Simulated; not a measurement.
# Rh6CaAs4, PBE: a self-consistent calculation at fixed positions

Program: an electronic-structure code (development build), plane waves with its own PAW datasets. The cell is strained, with displaced atoms. It was generated, and needn't be a real material.

## Input

Lengths are in Å, energies in eV and positions fractional. Keys for the starting density, mixing and convergence are left out.

```yaml
crystal:
  lattice:
    - [7.066008, -0.014217, 0.030605]
    - [-3.545316, 6.026923, -0.121502]
    - [0.015959, -0.063946, 3.80061]
  atoms:
    - { symbol: Rh, position: [0.546284, 0.47681, 0.983285] }
    - { symbol: Rh, position: [0.940628, 0.480943, 0.998836] }
    - { symbol: Rh, position: [0.533168, 0.061741, 0.019329] }
    - { symbol: Ca, position: [0.999143, 0.988861, 0.025716] }
    - { symbol: As, position: [0.827696, 0.185431, 0.52199] }
    - { symbol: As, position: [0.381435, 0.187042, 0.514721] }
    - { symbol: As, position: [0.814135, 0.629347, 0.533326] }
    - { symbol: As, position: [0.327286, 0.667562, 0.017847] }
    - { symbol: Rh, position: [0.201199, 0.814593, 0.509395] }
    - { symbol: Rh, position: [0.575475, 0.783137, 0.504817] }
    - { symbol: Rh, position: [0.189796, 0.378678, 0.48597] }
kpoints:
  mp_grid: { grid: [3, 3, 5], shift: [0.0, 0.5, 0.5] }
magnetization:
  spin_polarized: false
scf:
  occupations: { method: fermi_dirac }
  lower_state_search: "off"
hamiltonian:
  pseudopotentials: { kind: paw }
  xc: pbe
basis:
  ecutwfc: 420
```

## Result

- Free energy: -59664.4546 eV per cell, -5424.0413 eV per atom (its zero depends on the PAW datasets)
- Energy extrapolated to zero smearing: -59664.3733 eV per cell
- Valence electrons: 172
- k-points at the start of the run: 23
- Spin: not polarised

Electrons near each atom are the smooth valence density's integral over a sphere (radii in Å: Rh 1.40, Ca 1.40, As 1.40). The spheres may overlap, only waves up to 11 Å⁻¹ are summed, and the values aren't ionic charges.

| Atom | Electrons |
|---|---|
| Rh 1 | 16.55 |
| Rh 2 | 16.56 |
| Rh 3 | 16.52 |
| Ca 4 | 8.68 |
| As 5 | 14.63 |
| As 6 | 14.72 |
| As 7 | 14.66 |
| As 8 | 14.92 |
| Rh 9 | 16.76 |
| Rh 10 | 16.67 |
| Rh 11 | 16.72 |

Long-wave Fourier components of the smooth valence density, as its integral over the cell times exp(-iG·r), in electrons:

| h k l | d, Å | Re | Im |
|---|---|---|---|
| 1 -1 0 | 6.103 | -14.8 | 2.13 |
| 1 0 0 | 6.083 | -14.5 | -5.28 |
| 0 1 0 | 6.017 | -14.7 | 5.74 |
| 0 0 1 | 3.799 | -16.0 | 2.55 |
| 2 -1 0 | 3.533 | -5.35 | 1.51 |
| 1 -2 0 | 3.494 | -10.8 | 1.34 |
| 1 1 0 | 3.483 | -7.24 | -5.54 |
| 0 1 -1 | 3.263 | -10.9 | 2.69 |
| 1 -1 1 | 3.261 | -7.46 | -2.66 |
| 1 0 -1 | 3.237 | -4.83 | 4.95 |
| 1 0 1 | 3.208 | -13.2 | 5.30 |
| 1 -1 -1 | 3.190 | -15.4 | -5.59 |
| 0 1 1 | 3.163 | -11.2 | -2.10 |
| 2 -2 0 | 3.052 | -4.49 | -9.05 |

This state isn't known to be the ground state.
